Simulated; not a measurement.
# Li2Br4Cs2, PBE: a self-consistent calculation at fixed positions

Program: an electronic-structure code (development build), plane waves with its own PAW datasets. The cell is a slab in vacuum. It was generated, and needn't be a real material.

## Input

Lengths are in Å, energies in eV and positions fractional. Keys for the starting density, mixing and convergence are left out.

```yaml
crystal:
  lattice:
    - [9.807295, 0.0, 0.0]
    - [-0.162707, -7.502725, 0.0]
    - [0.0, 0.0, 18.29241668]
  atoms:
    - { symbol: Li, position: [0.081675, 0.229135, 0.53706864] }
    - { symbol: Li, position: [0.317174, 0.773574, 0.46226249] }
    - { symbol: Br, position: [0.231146, 0.00164, 0.51911155] }
    - { symbol: Br, position: [0.228892, 0.540083, 0.49986015] }
    - { symbol: Br, position: [0.591351, 0.727031, 0.48287857] }
    - { symbol: Br, position: [0.837223, 0.237318, 0.51750625] }
    - { symbol: Cs, position: [0.945823, 0.757172, 0.47717142] }
    - { symbol: Cs, position: [0.539599, 0.266062, 0.53773751] }
kpoints:
  mp_grid: { grid: [2, 3, 1], shift: [0.5, 0.0, 0.0] }
magnetization:
  spin_polarized: false
scf:
  occupations: { method: fermi_dirac }
hamiltonian:
  pseudopotentials: { kind: paw }
  xc: pbe
basis:
  ecutwfc: 420
efield:
  axis: 3
  dipole_correction: true
```

## Result

- Free energy: -22894.9049 eV per cell, -2861.8631 eV per atom (its zero depends on the PAW datasets)
- Energy extrapolated to zero smearing: -22894.9049 eV per cell
- Valence electrons: 52
- k-points at the start of the run: 3
- Spin: not polarised

Electrons near each atom are the smooth valence density's integral over a sphere (radii in Å: Li 1.40, Br 1.40, Cs 1.40). The spheres may overlap, only waves up to 11 Å⁻¹ are summed, and the values aren't ionic charges.

| Atom | Electrons |
|---|---|
| Li 1 | 2.74 |
| Li 2 | 3.32 |
| Br 3 | 6.19 |
| Br 4 | 6.18 |
| Br 5 | 6.07 |
| Br 6 | 6.13 |
| Cs 7 | 6.70 |
| Cs 8 | 6.71 |

Long-wave Fourier components of the smooth valence density, as its integral over the cell times exp(-iG·r), in electrons:

| h k l | d, Å | Re | Im |
|---|---|---|---|
| 0 0 1 | 18.292 | -50.1 | 1.61 |
| 1 0 0 | 9.805 | 0.46 | -3.00 |
| 0 0 2 | 9.146 | 44.9 | -2.88 |
| 1 0 1 | 8.642 | -0.35 | 2.11 |
| 1 0 -1 | 8.642 | -0.81 | 3.86 |
| 0 1 0 | 7.503 | 0.04 | 1.56 |
| 0 1 1 | 6.941 | 4.99 | -0.93 |
| 0 1 -1 | 6.941 | -5.01 | -2.36 |
| 1 0 2 | 6.688 | 0.46 | -1.43 |
| 1 0 -2 | 6.688 | 1.30 | -4.43 |
| 0 0 3 | 6.098 | -37.3 | 3.60 |
| 1 -1 0 | 6.022 | -1.66 | -2.26 |
| 1 1 0 | 5.897 | 5.51 | 0.74 |
| 0 1 2 | 5.801 | -9.25 | 0.53 |

This state isn't known to be the ground state.
